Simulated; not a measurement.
# Pb2F2Br2, a composed functional: a self-consistent calculation at fixed positions

Program: an electronic-structure code (development build), plane waves with its own PAW datasets. The cell is strained, with displaced atoms. It was generated, and needn't be a real material.

## Input

Lengths are in Å, energies in eV and positions fractional. Keys for the starting density, mixing and convergence are left out.

```yaml
crystal:
  lattice:
    - [4.135679, 0.001156, 0.000337]
    - [0.001156, 4.14318, -0.001298]
    - [0.000613, -0.002357, 7.532277]
  atoms:
    - { symbol: Pb, position: [0.009105, 0.500569, 0.191893] }
    - { symbol: Pb, position: [0.493142, 0.00459, 0.809957] }
    - { symbol: F, position: [0.003777, 0.004203, 0.998882] }
    - { symbol: F, position: [0.495506, 0.489206, 0.999149] }
    - { symbol: Br, position: [0.994308, 0.496884, 0.647379] }
    - { symbol: Br, position: [0.493263, 0.012631, 0.349457] }
kpoints:
  mp_grid: { grid: [4, 4, 3], shift: [0.5, 0.0, 0.5] }
magnetization:
  spin_polarized: false
scf:
  occupations: { method: fermi_dirac }
  lower_state_search: "off"
hamiltonian:
  pseudopotentials: { kind: paw }
  xc: { exchange: pbe, correlation: pbe }
basis:
  ecutwfc: 420
```

## Result

- Free energy: -31000.1878 eV per cell, -5166.6980 eV per atom (its zero depends on the PAW datasets)
- Energy extrapolated to zero smearing: -31000.1878 eV per cell
- Valence electrons: 56
- k-points at the start of the run: 24
- Spin: not polarised

Electrons near each atom are the smooth valence density's integral over a sphere (radii in Å: Pb 1.40, F 0.96, Br 1.40). The spheres may overlap, only waves up to 11 Å⁻¹ are summed, and the values aren't ionic charges.

| Atom | Electrons |
|---|---|
| Pb 1 | 11.76 |
| Pb 2 | 11.76 |
| F 3 | 6.68 |
| F 4 | 6.68 |
| Br 5 | 6.09 |
| Br 6 | 6.09 |

Long-wave Fourier components of the smooth valence density, as its integral over the cell times exp(-iG·r), in electrons:

| h k l | d, Å | Re | Im |
|---|---|---|---|
| 0 0 1 | 7.532 | 15.1 | -0.04 |
| 0 1 0 | 4.143 | -0.01 | -1.26 |
| 1 0 0 | 4.136 | 0.00 | -1.31 |
| 0 0 2 | 3.766 | -3.69 | 0.25 |
| 0 1 -1 | 3.631 | 0.10 | -10.6 |
| 0 1 1 | 3.629 | 0.25 | 9.72 |
| 1 0 1 | 3.625 | -0.52 | -10.7 |
| 1 0 -1 | 3.625 | 0.20 | 9.48 |
| 1 1 0 | 2.928 | -9.16 | 0.53 |
| 1 -1 0 | 2.926 | -9.09 | -0.71 |
| 0 1 -2 | 2.788 | -0.27 | -14.3 |
| 0 1 2 | 2.786 | 0.32 | 13.7 |
| 1 0 2 | 2.785 | 0.13 | -13.7 |
| 1 0 -2 | 2.784 | -0.14 | 14.2 |

This state isn't known to be the ground state.
